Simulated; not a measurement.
# ZrC6O6, a composed functional: a self-consistent calculation at fixed positions

Program: an electronic-structure code (development build), plane waves with its own PAW datasets. The system is an isolated atom, molecule or cluster in a periodic box.

## Input

Lengths are in Å, energies in eV and positions fractional. Keys for the starting density, mixing and convergence are left out.

```yaml
crystal:
  lattice:
    - [14.696653, 0.0, 0.0]
    - [0.0, 15.780791, 0.0]
    - [0.0, 0.0, 15.215167]
  atoms:
    - { symbol: Zr, position: [0.494377879, 0.50076372, 0.504014456] }
    - { symbol: C, position: [0.443910598, 0.638755397, 0.54988042] }
    - { symbol: O, position: [0.407664049, 0.703107511, 0.569809677] }
    - { symbol: C, position: [0.600858859, 0.493560056, 0.629721167] }
    - { symbol: O, position: [0.641171491, 0.491831071, 0.692070541] }
    - { symbol: C, position: [0.553431772, 0.363851066, 0.457585337] }
    - { symbol: O, position: [0.582273329, 0.296892489, 0.426707756] }
    - { symbol: C, position: [0.407596617, 0.506480692, 0.366165219] }
    - { symbol: O, position: [0.354579166, 0.517694085, 0.307929459] }
    - { symbol: C, position: [0.620434475, 0.576236293, 0.420706125] }
    - { symbol: O, position: [0.681206446, 0.60798279, 0.378233032] }
    - { symbol: C, position: [0.378994659, 0.434309893, 0.576538058] }
    - { symbol: O, position: [0.318793554, 0.397175994, 0.61761393] }
kpoints:
  mp_grid: { grid: [1, 1, 1], shift: [0.0, 0.0, 0.0] }
magnetization:
  spin_polarized: false
scf:
  occupations: { method: gaussian, width: 0.055 }
  lower_state_search: "off"
hamiltonian:
  pseudopotentials: { kind: paw }
  xc: { exchange: { pbe: 0.24, rpbe: 0.76 }, correlation: lyp }
basis:
  ecutwfc: 420
```

## Result

- Free energy: -9110.6338 eV per cell, -700.8180 eV per atom (its zero depends on the PAW datasets)
- Energy extrapolated to zero smearing: -9110.5991 eV per cell
- Valence electrons: 72
- k-points at the start of the run: 1
- Spin: not polarised

Electrons near each atom are the smooth valence density's integral over a sphere (radii in Å: Zr 1.40, C 1.06, O 0.95). The spheres may overlap, only waves up to 11 Å⁻¹ are summed, and the values aren't ionic charges.

| Atom | Electrons |
|---|---|
| Zr 1 | 9.97 |
| C 2 | 4.54 |
| O 3 | 5.88 |
| C 4 | 4.88 |
| O 5 | 6.01 |
| C 6 | 4.31 |
| O 7 | 5.80 |
| C 8 | 4.49 |
| O 9 | 5.86 |
| C 10 | 4.38 |
| O 11 | 5.83 |
| C 12 | 4.37 |
| O 13 | 5.80 |

Long-wave Fourier components of the smooth valence density, as its integral over the cell times exp(-iG·r), in electrons:

| h k l | d, Å | Re | Im |
|---|---|---|---|
| 0 1 0 | 15.781 | -56.0 | 0.78 |
| 0 0 1 | 15.215 | -54.7 | 0.08 |
| 1 0 0 | 14.697 | -53.2 | -0.81 |
| 0 1 1 | 10.953 | 42.0 | -0.69 |
| 0 1 -1 | 10.953 | 39.8 | -0.14 |
| 1 1 0 | 10.755 | 40.7 | 0.39 |
| 1 -1 0 | 10.755 | 40.9 | 0.97 |
| 1 0 1 | 10.571 | 43.5 | 0.69 |
| 1 0 -1 | 10.571 | 40.6 | 0.92 |
| 1 1 1 | 8.782 | -27.8 | -0.16 |
| 1 1 -1 | 8.782 | -36.3 | -0.90 |
| 1 -1 1 | 8.782 | -29.9 | -0.56 |
| 1 -1 -1 | 8.782 | -31.2 | -0.95 |
| 0 2 0 | 7.890 | 25.6 | -1.10 |

This state isn't known to be the ground state.
